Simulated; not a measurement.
# Ag4Na2, PBE: a self-consistent calculation at fixed positions

Program: an electronic-structure code (development build), plane waves with its own PAW datasets. The cell is strained, with displaced atoms. It was generated, and needn't be a real material.

## Input

Lengths are in Å, energies in eV and positions fractional. Keys for the starting density, mixing and convergence are left out.

```yaml
crystal:
  lattice:
    - [0.008023, 4.09683, 4.163333]
    - [4.105663, 0.028762, 4.142594]
    - [3.95084, 3.921268, 0.183585]
  atoms:
    - { symbol: Ag, position: [0.641789, 0.653686, 0.601455] }
    - { symbol: Ag, position: [0.131773, 0.611958, 0.602606] }
    - { symbol: Ag, position: [0.606284, 0.598834, 0.124716] }
    - { symbol: Ag, position: [0.597867, 0.145086, 0.6578] }
    - { symbol: Na, position: [0.010388, 0.967836, 0.041034] }
    - { symbol: Na, position: [0.244991, 0.269316, 0.231217] }
kpoints:
  mp_grid: { grid: [4, 4, 4], shift: [0.0, 0.0, 0.5] }
magnetization:
  spin_polarized: false
scf:
  occupations: { method: fermi_dirac }
  lower_state_search: "off"
hamiltonian:
  pseudopotentials: { kind: paw }
  xc: pbe
basis:
  ecutwfc: 420
```

## Result

- Free energy: -33335.2143 eV per cell, -5555.8691 eV per atom (its zero depends on the PAW datasets)
- Energy extrapolated to zero smearing: -33335.1792 eV per cell
- Valence electrons: 94
- k-points at the start of the run: 32
- Spin: not polarised

Electrons near each atom are the smooth valence density's integral over a sphere (radii in Å: Ag 1.40, Na 1.40). The spheres may overlap, only waves up to 11 Å⁻¹ are summed, and the values aren't ionic charges.

| Atom | Electrons |
|---|---|
| Ag 1 | 18.05 |
| Ag 2 | 18.07 |
| Ag 3 | 18.09 |
| Ag 4 | 18.04 |
| Na 5 | 8.29 |
| Na 6 | 8.27 |

Long-wave Fourier components of the smooth valence density, as its integral over the cell times exp(-iG·r), in electrons:

| h k l | d, Å | Re | Im |
|---|---|---|---|
| 1 1 1 | 4.730 | -9.53 | -20.0 |
| 1 0 0 | 4.720 | -16.9 | 11.5 |
| 0 1 0 | 4.687 | -17.8 | 14.0 |
| 0 0 1 | 4.452 | -14.3 | 11.2 |
| 1 1 0 | 4.055 | -1.36 | 2.87 |
| 0 1 1 | 4.020 | 5.25 | -1.05 |
| 1 0 1 | 3.989 | -3.45 | -3.60 |
| 2 1 1 | 2.920 | 12.5 | 5.40 |
| 1 2 1 | 2.916 | 12.6 | 15.8 |
| 1 -1 0 | 2.887 | 13.4 | -2.46 |
| 1 0 -1 | 2.797 | 11.8 | 2.87 |
| 1 1 2 | 2.779 | 11.4 | -5.42 |
| 0 1 -1 | 2.772 | 11.5 | -6.05 |
| 2 2 1 | 2.495 | 14.8 | -28.0 |

This state isn't known to be the ground state.
